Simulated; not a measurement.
# In5IrYb, PBE: a self-consistent calculation at fixed positions

Program: an electronic-structure code (development build), plane waves with its own PAW datasets. The cell is strained, with displaced atoms. It was generated, and needn't be a real material.

## Input

Lengths are in Å, energies in eV and positions fractional. Keys for the starting density, mixing and convergence are left out.

```yaml
crystal:
  lattice:
    - [4.561974, 0.134319, -0.073784]
    - [0.134319, 4.634563, -0.032255]
    - [-0.118226, -0.051683, 7.761957]
  atoms:
    - { symbol: In, position: [0.47892, 0.511769, 0.013905] }
    - { symbol: Ir, position: [0.010673, 0.002779, 0.486591] }
    - { symbol: In, position: [0.49938, 0.996344, 0.296358] }
    - { symbol: In, position: [0.024143, 0.472159, 0.31154] }
    - { symbol: In, position: [0.494122, 0.007209, 0.699397] }
    - { symbol: In, position: [0.029369, 0.507946, 0.696594] }
    - { symbol: Yb, position: [0.9885, 0.994633, 0.002447] }
kpoints:
  mp_grid: { grid: [4, 4, 3], shift: [0.0, 0.5, 0.5] }
magnetization:
  spin_polarized: true
scf:
  occupations: { method: fermi_dirac, width: 0.05 }
hamiltonian:
  pseudopotentials: { kind: paw }
  xc: pbe
basis:
  ecutwfc: 420
```

## Result

- Free energy: -53721.4281 eV per cell, -7674.4897 eV per atom (its zero depends on the PAW datasets)
- Energy extrapolated to zero smearing: -53721.4097 eV per cell
- Valence electrons: 106
- k-points at the start of the run: 24
- Spin: collinear, with every site's spin moment under 0.01 μB

Electrons near each atom are the smooth valence density's integral over a sphere (radii in Å: In 1.40, Ir 1.40, Yb 1.40). The spheres may overlap, only waves up to 11 Å⁻¹ are summed, and the values aren't ionic charges.

| Atom | Electrons |
|---|---|
| In 1 | 11.49 |
| Ir 2 | 16.04 |
| In 3 | 11.57 |
| In 4 | 11.59 |
| In 5 | 11.50 |
| In 6 | 11.50 |
| Yb 7 | 22.07 |

Long-wave Fourier components of the smooth valence density, as the integral over the cell of the density times exp(-iG·r), in electrons:

| h k l | d, Å | Re | Im |
|---|---|---|---|
| 0 0 1 | 7.759 | 3.12 | -2.58 |
| 0 1 0 | 4.628 | 23.6 | -0.28 |
| 1 0 0 | 4.555 | 23.1 | -4.51 |
| 0 1 -1 | 3.996 | -0.66 | 3.00 |
| 1 0 -1 | 3.982 | -4.15 | 2.54 |
| 0 1 1 | 3.954 | -3.17 | 1.15 |
| 0 0 2 | 3.879 | 11.2 | 0.21 |
| 1 0 1 | 3.876 | -3.13 | 1.81 |
| 1 1 0 | 3.345 | 3.72 | 2.96 |
| 1 -1 0 | 3.156 | 3.90 | 4.83 |
| 1 1 -1 | 3.107 | 26.4 | 4.33 |
| 1 1 1 | 3.037 | 21.7 | 0.95 |
| 1 0 -2 | 2.999 | 20.2 | -1.72 |
| 0 1 -2 | 2.991 | 16.6 | 0.05 |

This state isn't known to be the ground state.
